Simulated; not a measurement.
# Ni4In2, a composed functional: a self-consistent calculation at fixed positions

Program: an electronic-structure code (development build), plane waves with its own PAW datasets. The cell is a known structure type with other elements put in, at an estimated volume. It was generated, and needn't be a real material.

## Input

Lengths are in Å, energies in eV and positions fractional. Keys for the starting density, mixing and convergence are left out.

```yaml
crystal:
  lattice:
    - [2.059423, 3.567022, 0.0]
    - [-2.059423, 3.567022, 0.0]
    - [0.0, 0.0, 5.019001]
  atoms:
    - { symbol: Ni, position: [0.3333, 0.3334, 0.25] }
    - { symbol: Ni, position: [0.6666, 0.6667, 0.75] }
    - { symbol: Ni, position: [0.0, 0.0, 0.0] }
    - { symbol: Ni, position: [0.0, 0.0, 0.5] }
    - { symbol: In, position: [0.3333, 0.3334, 0.75] }
    - { symbol: In, position: [0.6666, 0.6667, 0.25] }
kpoints:
  mp_grid: { grid: [5, 5, 4], shift: [0.0, 0.0, 0.0] }
magnetization:
  spin_polarized: false
scf:
  occupations: { method: cold, width: 0.0512 }
  lower_state_search: "off"
hamiltonian:
  pseudopotentials: { kind: paw }
  xc: { exchange: r2scan, correlation: pbe }
basis:
  ecutwfc: 500
```

## Result

- Free energy: -34601.5391 eV per cell, -5766.9232 eV per atom (its zero depends on the PAW datasets)
- Energy extrapolated to zero smearing: -34601.5390 eV per cell
- Valence electrons: 98
- k-points at the start of the run: 27
- Spin: not polarised

Electrons near each atom are the smooth valence density's integral over a sphere (radii in Å: Ni 1.38, In 1.40). The spheres may overlap, only waves up to 11 Å⁻¹ are summed, and the values aren't ionic charges.

| Atom | Electrons |
|---|---|
| Ni 1 | 18.14 |
| Ni 2 | 18.14 |
| Ni 3 | 17.84 |
| Ni 4 | 17.84 |
| In 5 | 12.02 |
| In 6 | 12.02 |

Long-wave Fourier components of the smooth valence density, as its integral over the cell times exp(-iG·r), in electrons:

| h k l | d, Å | Re | Im |
|---|---|---|---|
| 0 1 0 | 3.567 | 6.03 | 0.01 |
| 1 0 0 | 3.567 | 6.03 | -0.01 |
| 1 1 0 | 3.567 | 6.04 | 0.00 |
| 0 1 1 | 2.908 | -10.6 | 0.00 |
| 0 1 -1 | 2.908 | 10.6 | 0.00 |
| 1 0 1 | 2.908 | -10.6 | 0.00 |
| 1 0 -1 | 2.908 | 10.6 | 0.00 |
| 1 1 1 | 2.908 | 10.6 | 0.00 |
| 1 1 -1 | 2.908 | -10.6 | 0.00 |
| 0 0 2 | 2.510 | -12.8 | 0.00 |
| 1 -1 0 | 2.059 | 52.9 | 0.02 |
| 1 2 0 | 2.059 | 52.9 | -0.01 |
| 2 1 0 | 2.059 | 52.9 | 0.01 |
| 0 1 2 | 2.053 | 37.1 | 0.00 |

This state isn't known to be the ground state.
